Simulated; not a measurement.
# Rh2Ca2Sb2, LDA: a self-consistent calculation at fixed positions

Program: an electronic-structure code (development build), plane waves with its own PAW datasets. The cell is a known structure type with other elements put in, then strained and with its atoms displaced. It was generated, and needn't be a real material.

## Input

Lengths are in Å, energies in eV and positions fractional. Keys for the starting density, mixing and convergence are left out.

```yaml
crystal:
  lattice:
    - [2.381762, 4.014176, -0.014153]
    - [-2.272928, 3.95134, -0.019449]
    - [0.008957, -0.032807, 7.793976]
  atoms:
    - { symbol: Rh, position: [0.338114, 0.31917, 0.241851] }
    - { symbol: Rh, position: [0.683794, 0.64152, 0.758805] }
    - { symbol: Ca, position: [0.990881, 0.996649, 0.008379] }
    - { symbol: Ca, position: [0.02435, 0.996125, 0.510859] }
    - { symbol: Sb, position: [0.337524, 0.315975, 0.750766] }
    - { symbol: Sb, position: [0.652758, 0.707373, 0.254591] }
kpoints:
  mp_grid: { grid: [5, 5, 3], shift: [0.0, 0.0, 0.0] }
magnetization:
  spin_polarized: false
scf:
  occupations: { method: fermi_dirac }
  lower_state_search: "off"
hamiltonian:
  pseudopotentials: { kind: paw }
  xc: lda
basis:
  ecutwfc: 420
```

## Result

- Free energy: -28777.6741 eV per cell, -4796.2790 eV per atom (its zero depends on the PAW datasets)
- Energy extrapolated to zero smearing: -28777.6042 eV per cell
- Valence electrons: 84
- k-points at the start of the run: 38
- Spin: not polarised

Electrons near each atom are the smooth valence density's integral over a sphere (radii in Å: Rh 1.40, Ca 1.40, Sb 1.40). The spheres may overlap, only waves up to 11 Å⁻¹ are summed, and the values aren't ionic charges.

| Atom | Electrons |
|---|---|
| Rh 1 | 16.24 |
| Rh 2 | 16.19 |
| Ca 3 | 8.45 |
| Ca 4 | 8.44 |
| Sb 5 | 13.22 |
| Sb 6 | 13.26 |

Long-wave Fourier components of the smooth valence density, as its integral over the cell times exp(-iG·r), in electrons:

| h k l | d, Å | Re | Im |
|---|---|---|---|
| 0 0 1 | 7.794 | 1.37 | 0.14 |
| 1 0 0 | 4.066 | -10.4 | -0.17 |
| 1 1 0 | 3.982 | -12.5 | -0.52 |
| 0 1 0 | 3.971 | -7.16 | -0.89 |
| 0 0 2 | 3.897 | -33.5 | -0.83 |
| 1 0 -1 | 3.608 | 4.19 | -0.96 |
| 1 0 1 | 3.602 | -4.95 | 3.28 |
| 1 1 -1 | 3.558 | -5.47 | -0.44 |
| 0 1 -1 | 3.547 | 0.96 | 3.47 |
| 1 1 1 | 3.534 | 4.57 | 3.44 |
| 0 1 1 | 3.529 | -2.16 | -4.24 |
| 1 0 -2 | 2.817 | 31.3 | 0.64 |
| 1 0 2 | 2.810 | 26.6 | -2.35 |
| 1 1 -2 | 2.797 | 28.4 | 1.40 |

This state isn't known to be the ground state.
